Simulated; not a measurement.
# BiCsF6, PBE: a self-consistent calculation at fixed positions

Program: an electronic-structure code (development build), plane waves with its own PAW datasets. The cell is a known structure type with other elements put in, then strained and with its atoms displaced. It was generated, and needn't be a real material.

## Input

Lengths are in Å, energies in eV and positions fractional. Keys for the starting density, mixing and convergence are left out.

```yaml
crystal:
  lattice:
    - [3.731732, 2.273916, 2.625528]
    - [-3.688589, 2.284994, 2.552887]
    - [0.031165, -4.457771, 2.503575]
  atoms:
    - { symbol: Bi, position: [0.002721, 0.004406, 0.997576] }
    - { symbol: Cs, position: [0.503144, 0.497463, 0.502659] }
    - { symbol: F, position: [0.719178, 0.799952, 0.104681] }
    - { symbol: F, position: [0.098904, 0.716594, 0.790528] }
    - { symbol: F, position: [0.785937, 0.101377, 0.722481] }
    - { symbol: F, position: [0.279621, 0.211255, 0.90462] }
    - { symbol: F, position: [0.895155, 0.286993, 0.221791] }
    - { symbol: F, position: [0.207477, 0.887959, 0.281048] }
kpoints:
  mp_grid: { grid: [4, 4, 4], shift: [0.0, 0.5, 0.0] }
magnetization:
  spin_polarized: false
scf:
  occupations: { method: fermi_dirac }
  lower_state_search: "off"
hamiltonian:
  pseudopotentials: { kind: paw }
  xc: pbe
basis:
  ecutwfc: 420
```

## Result

- Free energy: -22915.2442 eV per cell, -2864.4055 eV per atom (its zero depends on the PAW datasets)
- Energy extrapolated to zero smearing: -22915.2442 eV per cell
- Valence electrons: 66
- k-points at the start of the run: 32
- Spin: not polarised

Electrons near each atom are the smooth valence density's integral over a sphere (radii in Å: Bi 1.40, Cs 1.40, F 0.96). The spheres may overlap, only waves up to 11 Å⁻¹ are summed, and the values aren't ionic charges.

| Atom | Electrons |
|---|---|
| Bi 1 | 14.83 |
| Cs 2 | 6.72 |
| F 3 | 6.78 |
| F 4 | 6.85 |
| F 5 | 6.84 |
| F 6 | 6.81 |
| F 7 | 6.81 |
| F 8 | 6.80 |

Long-wave Fourier components of the smooth valence density, as the integral over the cell of the density times exp(-iG·r), in electrons:

| h k l | d, Å | Re | Im |
|---|---|---|---|
| 1 0 0 | 5.030 | 16.4 | 0.19 |
| 0 0 1 | 5.000 | 16.2 | -0.16 |
| 0 1 0 | 4.954 | 16.1 | -0.13 |
| 0 1 -1 | 3.847 | 11.6 | -0.32 |
| 1 0 -1 | 3.836 | 11.1 | -0.52 |
| 1 -1 0 | 3.710 | 10.2 | 0.16 |
| 1 1 0 | 3.373 | 14.7 | 0.50 |
| 1 0 1 | 3.313 | 14.2 | -0.55 |
| 0 1 1 | 3.263 | 14.8 | 0.00 |
| 1 1 -1 | 3.114 | 11.1 | 0.33 |
| 1 -1 1 | 3.001 | 11.7 | 0.64 |
| 1 -1 -1 | 2.958 | 11.6 | -0.26 |
| 1 1 1 | 2.560 | -18.3 | 0.24 |
| 2 0 0 | 2.515 | -6.66 | -0.61 |

This state isn't known to be the ground state.
